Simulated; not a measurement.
# Li2Cu2Os2O8, PBE +U: a self-consistent calculation at fixed positions

Program: an electronic-structure code (development build), plane waves with its own PAW datasets. The cell is a known structure type with other elements put in, at an estimated volume. It was generated, and needn't be a real material.

## Input

Lengths are in Å, energies in eV and positions fractional. Keys for the starting density, mixing and convergence are left out.

```yaml
crystal:
  lattice:
    - [0.0, 5.76757714, 0.0]
    - [5.62162464, 0.0, 0.0]
    - [2.81081232, 2.88378857, -4.34777365]
  atoms:
    - { symbol: Li, position: [0.0, 0.0, 0.5] }
    - { symbol: Li, position: [0.0, 0.5, 0.5] }
    - { symbol: Cu, position: [0.0, 0.0, 0.0], spin: 1.0 }
    - { symbol: Cu, position: [0.5, 0.0, 0.0], spin: -1.0 }
    - { symbol: Os, position: [0.636, 0.386, 0.228], spin: 2.0 }
    - { symbol: Os, position: [0.364, 0.614, 0.772], spin: -2.0 }
    - { symbol: O, position: [0.2912, 0.2748, 0.4504] }
    - { symbol: O, position: [0.7584, 0.2748, 0.4504] }
    - { symbol: O, position: [0.7088, 0.7252, 0.5496] }
    - { symbol: O, position: [0.2416, 0.7252, 0.5496] }
    - { symbol: O, position: [0.2493, 0.2345, 0.0014] }
    - { symbol: O, position: [0.2493, 0.7641, 0.0014] }
    - { symbol: O, position: [0.7507, 0.2359, 0.9986] }
    - { symbol: O, position: [0.7507, 0.7655, 0.9986] }
kpoints:
  mp_grid: { grid: [4, 4, 4], shift: [0.0, 0.0, 0.5] }
magnetization:
  spin_polarized: true
scf:
  occupations: { method: cold, width: 0.0321 }
hamiltonian:
  pseudopotentials: { kind: paw }
  xc: pbe
  hubbard:
    projectors: atomic
    sites:
      - { species: Cu, l: d, u_eff: 4.29 }
      - { species: Os, l: d, u_eff: 2.62 }
basis:
  ecutwfc: 420
```

## Result

- Free energy: -40952.4009 eV per cell, -2925.1715 eV per atom (its zero depends on the PAW datasets)
- Energy extrapolated to zero smearing: -40952.4010 eV per cell
- Valence electrons: 124
- k-points at the start of the run: 32 (the crystal's symmetry wasn't imposed)
- Spin: collinear
- Total spin moment of the cell: about 0.0 μB

Electrons near each atom are the smooth valence density's integral over a sphere (radii in Å: Li 1.40, Cu 1.40, Os 1.40, O 0.95). The spheres may overlap, only waves up to 11 Å⁻¹ are summed, and the values aren't ionic charges. The spin moments are the program's own, from other spheres that don't overlap.

| Atom | Electrons | Spin moment, μB |
|---|---|---|
| Li 1 | 3.21 | 0.00 |
| Li 2 | 3.21 | 0.00 |
| Cu 3 | 19.19 | 0.00 |
| Cu 4 | 19.19 | 0.00 |
| Os 5 | 17.16 | 0.46 |
| Os 6 | 17.16 | -0.46 |
| O 7 | 5.91 | 0.14 |
| O 8 | 5.91 | 0.14 |
| O 9 | 5.91 | -0.14 |
| O 10 | 5.91 | -0.14 |
| O 11 | 5.82 | -0.12 |
| O 12 | 5.82 | -0.12 |
| O 13 | 5.82 | 0.12 |
| O 14 | 5.82 | 0.12 |

Long-wave Fourier components of the smooth valence density, as its integral over the cell times exp(-iG·r), in electrons:

| h k l | d, Å | Re | Im |
|---|---|---|---|
| 1 0 0 | 4.806 | -13.6 | 0.00 |
| 1 0 1 | 4.806 | 13.6 | 0.00 |
| 0 1 0 | 4.721 | 13.9 | 0.00 |
| 0 1 1 | 4.721 | 13.9 | 0.00 |
| 0 0 1 | 4.348 | 32.8 | 0.00 |
| 1 1 0 | 2.954 | 17.8 | 0.00 |
| 1 1 2 | 2.954 | -17.8 | 0.00 |
| 1 -1 1 | 2.954 | -17.8 | 0.00 |
| 1 -1 -1 | 2.954 | 17.8 | 0.00 |
| 2 0 1 | 2.884 | 7.72 | 0.00 |
| 0 2 1 | 2.811 | 41.6 | 0.00 |
| 1 0 2 | 2.590 | 14.6 | 0.00 |
| 1 0 -1 | 2.590 | -14.6 | 0.00 |
| 0 1 2 | 2.576 | 44.1 | 0.00 |

This state isn't known to be the ground state.
